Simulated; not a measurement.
# Si2Al3, PBE: a self-consistent calculation at fixed positions

Program: an electronic-structure code (development build), plane waves with its own PAW datasets. The cell is a known structure type with other elements put in, then strained and with its atoms displaced. It was generated, and needn't be a real material.

## Input

Lengths are in Å, energies in eV and positions fractional. Keys for the starting density, mixing and convergence are left out.

```yaml
crystal:
  lattice:
    - [0.0842, -0.064703, 3.704905]
    - [3.953937, -2.651764, 1.988102]
    - [3.84183, 2.610144, -1.80906]
  atoms:
    - { symbol: Si, position: [0.795782, 0.733273, 0.306451] }
    - { symbol: Si, position: [0.202643, 0.355928, 0.720657] }
    - { symbol: Al, position: [0.463647, 0.723296, 0.619714] }
    - { symbol: Al, position: [0.62027, 0.2416, 0.308667] }
    - { symbol: Al, position: [0.004845, 0.006004, 0.955323] }
kpoints:
  mp_grid: { grid: [6, 4, 4], shift: [0.0, 0.5, 0.5] }
magnetization:
  spin_polarized: false
scf:
  occupations: { method: fermi_dirac, width: 0.053 }
  lower_state_search: "off"
hamiltonian:
  pseudopotentials: { kind: paw }
  xc: pbe
basis:
  ecutwfc: 420
```

## Result

- Free energy: -2881.2955 eV per cell, -576.2591 eV per atom (its zero depends on the PAW datasets)
- Energy extrapolated to zero smearing: -2881.2880 eV per cell
- Valence electrons: 17
- k-points at the start of the run: 48
- Spin: not polarised

Electrons near each atom are the smooth valence density's integral over a sphere (radii in Å: Si 1.40, Al 1.40). The spheres may overlap, only waves up to 11 Å⁻¹ are summed, and the values aren't ionic charges.

| Atom | Electrons |
|---|---|
| Si 1 | 4.08 |
| Si 2 | 3.99 |
| Al 3 | 2.49 |
| Al 4 | 2.19 |
| Al 5 | 2.45 |

Long-wave Fourier components of the smooth valence density, as its integral over the cell times exp(-iG·r), in electrons:

| h k l | d, Å | Re | Im |
|---|---|---|---|
| 0 1 0 | 4.341 | -0.36 | 0.41 |
| 0 0 1 | 4.303 | -1.35 | 0.15 |
| 0 1 1 | 3.895 | 3.02 | -1.76 |
| 1 1 0 | 3.403 | -1.27 | 0.63 |
| 1 0 -1 | 3.285 | -1.99 | -0.58 |
| 1 1 -1 | 3.065 | 0.36 | 0.04 |
| 1 0 0 | 2.965 | 0.33 | 0.24 |
| 0 1 -1 | 2.597 | -0.57 | 0.08 |
| 1 2 0 | 2.461 | 0.71 | -0.25 |
| 1 1 1 | 2.395 | 0.26 | -0.05 |
| 1 0 -2 | 2.359 | 0.29 | -0.01 |
| 0 2 1 | 2.331 | -0.18 | 0.29 |
| 1 -1 -1 | 2.325 | 0.24 | 0.09 |
| 0 1 2 | 2.314 | -0.16 | 0.18 |

This state isn't known to be the ground state.
